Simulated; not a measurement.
# Cl2O2Am2, a composed functional: a self-consistent calculation at fixed positions

Program: an electronic-structure code (development build), plane waves with its own PAW datasets. The cell matches entry 4124687 of the Crystallography Open Database, at 1.046 times its volume per atom.

## Input

Lengths are in Å, energies in eV and positions fractional. Keys for the starting density, mixing and convergence are left out.

```yaml
crystal:
  lattice:
    - [4.059894, 0.0, 0.0]
    - [0.0, 4.059894, 0.0]
    - [0.0, 0.0, 6.88152]
  atoms:
    - { symbol: Cl, position: [0.0, 0.5, 0.635] }
    - { symbol: Cl, position: [0.5, 0.0, 0.365] }
    - { symbol: O, position: [0.0, 0.0, 0.0] }
    - { symbol: O, position: [0.5, 0.5, 0.0] }
    - { symbol: Am, position: [0.0, 0.5, 0.18] }
    - { symbol: Am, position: [0.5, 0.0, 0.82] }
kpoints:
  mp_grid: { grid: [3, 3, 2], shift: [0, 0, 0] }
magnetization:
  spin_polarized: false
scf:
  occupations: { method: gaussian, width: 0.0494 }
hamiltonian:
  pseudopotentials: { kind: paw }
  xc:
    exchange: pbe
    correlation: pbe
    exx: { coeff: 0.349, omega: 0.173 }
basis:
  ecutwfc: 420
```

## Result

The hybrid ran on the mesh above. Its free energy and density were then corrected to a 5×5×3 mesh, by adding the change that a PBE run showed between the two meshes.

- Free energy: -34522.1818 eV per cell, -5753.6970 eV per atom (its zero depends on the PAW datasets)
- Valence electrons: 60
- Spin: not polarised

Electrons near each atom are the smooth valence density's integral over a sphere (radii in Å: Cl 1.28, O 0.95, Am 1.40). The spheres may overlap, only waves up to 11 Å⁻¹ are summed, and the values aren't ionic charges.

| Atom | Electrons |
|---|---|
| Cl 1 | 6.27 |
| Cl 2 | 6.27 |
| O 3 | 5.75 |
| O 4 | 5.75 |
| Am 5 | 14.20 |
| Am 6 | 14.20 |

Long-wave Fourier components of the smooth valence density, as the integral over the cell of the density times exp(-iG·r), in electrons:

| h k l | d, Å | Re | Im |
|---|---|---|---|
| 0 0 1 | 6.881 | 15.7 | 0.00 |
| 0 1 1 | 3.497 | -0.01 | 11.6 |
| 0 1 -1 | 3.497 | 0.01 | -11.6 |
| 1 0 1 | 3.497 | 0.00 | -11.6 |
| 1 0 -1 | 3.497 | 0.00 | 11.6 |
| 0 0 2 | 3.441 | -3.61 | 0.00 |
| 1 1 0 | 2.871 | -14.1 | -0.01 |
| 1 -1 0 | 2.871 | -14.1 | 0.01 |
| 1 1 1 | 2.650 | 5.98 | -0.02 |
| 1 1 -1 | 2.650 | 5.96 | -0.01 |
| 1 -1 1 | 2.650 | 5.98 | 0.02 |
| 1 -1 -1 | 2.650 | 5.96 | 0.01 |
| 0 1 2 | 2.625 | -0.01 | 16.9 |
| 0 1 -2 | 2.625 | 0.01 | -16.9 |

This state isn't known to be the ground state.
